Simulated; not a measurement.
# NiO2H2, r2SCAN0: a self-consistent calculation at fixed positions

Program: an electronic-structure code (development build), plane waves with its own PAW datasets. The cell matches entry 1548811 of the Crystallography Open Database, at 0.986 times its volume per atom.

## Input

Lengths are in Å, energies in eV and positions fractional. Keys for the starting density, mixing and convergence are left out.

```yaml
crystal:
  lattice:
    - [3.112612, 0.0, 0.0]
    - [-1.556306, 2.695603, 0.0]
    - [0.0, 0.0, 4.5851]
  atoms:
    - { symbol: Ni, position: [0.0, 0.0, 0.0], spin: 2.0 }
    - { symbol: O, position: [0.3333, 0.6667, 0.2153] }
    - { symbol: O, position: [0.6667, 0.3333, 0.7847] }
    - { symbol: H, position: [0.3333, 0.6667, 0.4537] }
    - { symbol: H, position: [0.6667, 0.3333, 0.5463] }
kpoints:
  mp_grid: { grid: [4, 4, 2], shift: [0, 0, 0] }
magnetization:
  spin_polarized: true
scf:
  occupations: { method: fermi_dirac }
hamiltonian:
  pseudopotentials: { kind: paw }
  xc: r2scan0
basis:
  ecutwfc: 500
```

## Result

The hybrid ran on the mesh above. Its free energy and density were then corrected to a 7×7×4 mesh, by adding the change that an r2SCAN run showed between the two meshes.

- Free energy: -7011.7178 eV per cell, -1402.3436 eV per atom (its zero depends on the PAW datasets)
- Valence electrons: 32
- k-points at the start of the run: 14
- Spin: collinear
- Total spin moment of the cell: about 2.0 μB

Electrons near each atom are the smooth valence density's integral over a sphere (radii in Å: Ni 1.38, O 0.95, H 0.66). The spheres may overlap, only waves up to 11 Å⁻¹ are summed, and the values aren't ionic charges. The spin moments are the program's own, from other spheres that don't overlap.

| Atom | Electrons | Spin moment, μB |
|---|---|---|
| Ni 1 | 17.70 | 1.75 |
| O 2 | 5.84 | 0.07 |
| O 3 | 5.84 | 0.07 |
| H 4 | 0.79 | 0.00 |
| H 5 | 0.79 | 0.00 |

Long-wave Fourier components of the smooth valence density, as its integral over the cell times exp(-iG·r), in electrons:

| h k l | d, Å | Re | Im |
|---|---|---|---|
| 0 0 1 | 4.585 | 16.6 | 0.00 |
| 0 1 0 | 2.696 | 8.16 | 0.00 |
| 1 0 0 | 2.696 | 8.16 | 0.00 |
| 1 -1 0 | 2.696 | 8.16 | 0.00 |
| 0 1 1 | 2.324 | 17.7 | 0.00 |
| 0 1 -1 | 2.324 | 4.92 | 0.00 |
| 1 0 1 | 2.324 | 4.92 | 0.00 |
| 1 0 -1 | 2.324 | 17.7 | 0.00 |
| 1 -1 1 | 2.324 | 17.7 | 0.00 |
| 1 -1 -1 | 2.324 | 4.92 | 0.00 |
| 0 0 2 | 2.293 | 5.55 | 0.00 |
| 1 0 2 | 1.746 | 9.87 | 0.00 |
| 1 0 -2 | 1.746 | 12.8 | 0.00 |
| 0 1 2 | 1.746 | 12.8 | 0.00 |

This state isn't known to be the ground state.
